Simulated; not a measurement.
# Ni4Pr2, r2SCAN +U: a self-consistent calculation at fixed positions

Program: an electronic-structure code (development build), plane waves with its own PAW datasets. The cell matches entry 1521762 of the Crystallography Open Database, at 0.988 times its volume per atom.

## Input

Lengths are in Å, energies in eV and positions fractional. Keys for the starting density, mixing and convergence are left out.

```yaml
crystal:
  lattice:
    - [0.0, 3.62088391, 3.62088391]
    - [3.62088391, 0.0, 3.62088391]
    - [3.62088391, 3.62088391, 0.0]
  atoms:
    - { symbol: Ni, position: [0.625, 0.625, 0.625], spin: 2.0 }
    - { symbol: Ni, position: [0.125, 0.625, 0.625], spin: 2.0 }
    - { symbol: Ni, position: [0.625, 0.625, 0.125], spin: 2.0 }
    - { symbol: Ni, position: [0.625, 0.125, 0.625], spin: 2.0 }
    - { symbol: Pr, position: [0.0, 0.0, 0.0], spin: 2.0 }
    - { symbol: Pr, position: [0.25, 0.25, 0.25], spin: 2.0 }
kpoints:
  mp_grid: { grid: [4, 4, 4], shift: [0.0, 0.0, 0.0] }
magnetization:
  spin_polarized: true
scf:
  occupations: { method: fermi_dirac }
hamiltonian:
  pseudopotentials: { kind: paw }
  xc: r2scan
  hubbard:
    projectors: all-electron-ortho-atomic
    sites:
      - { species: Ni, l: d, u_eff: 5.52 }
      - { species: Pr, l: f, u_eff: 4.64 }
basis:
  ecutwfc: 500
```

## Result

- Free energy: -37269.9930 eV per cell, -6211.6655 eV per atom (its zero depends on the PAW datasets)
- Energy extrapolated to zero smearing: -37269.9276 eV per cell
- Valence electrons: 98
- k-points at the start of the run: 36 (the crystal's symmetry wasn't imposed)
- Spin: collinear
- Total spin moment of the cell: about 3.5 μB

Electrons near each atom are the smooth valence density's integral over a sphere (radii in Å: Ni 1.38, Pr 1.40). The spheres may overlap, only waves up to 11 Å⁻¹ are summed, and the values aren't ionic charges. The spin moments are the program's own, from other spheres that don't overlap.

| Atom | Electrons | Spin moment, μB |
|---|---|---|
| Ni 1 | 17.78 | -0.90 |
| Ni 2 | 17.78 | -0.90 |
| Ni 3 | 17.77 | 0.98 |
| Ni 4 | 17.78 | -0.93 |
| Pr 5 | 10.70 | 2.22 |
| Pr 6 | 10.70 | 2.22 |

Long-wave Fourier components of the smooth valence density, as its integral over the cell times exp(-iG·r), in electrons:

| h k l | d, Å | Re | Im |
|---|---|---|---|
| 0 0 1 | 4.181 | -13.8 | 13.8 |
| 0 1 0 | 4.181 | -13.7 | 13.7 |
| 1 0 0 | 4.181 | -13.7 | 13.7 |
| 1 1 1 | 4.181 | -13.7 | -13.7 |
| 0 1 1 | 3.621 | 0.00 | -0.03 |
| 0 1 -1 | 2.560 | 8.55 | 0.00 |
| 1 0 -1 | 2.560 | 8.46 | 0.00 |
| 1 1 2 | 2.560 | 8.46 | 0.00 |
| 1 2 1 | 2.560 | 8.44 | 0.00 |
| 1 -1 0 | 2.560 | 8.44 | 0.00 |
| 2 1 1 | 2.560 | 8.56 | 0.00 |
| 0 1 2 | 2.183 | 19.0 | 19.0 |
| 0 2 1 | 2.183 | 19.1 | 19.1 |
| 1 0 2 | 2.183 | 19.0 | 19.0 |

This state isn't known to be the ground state. An open f shell has many self-consistent states, and a run often ends in a higher one.
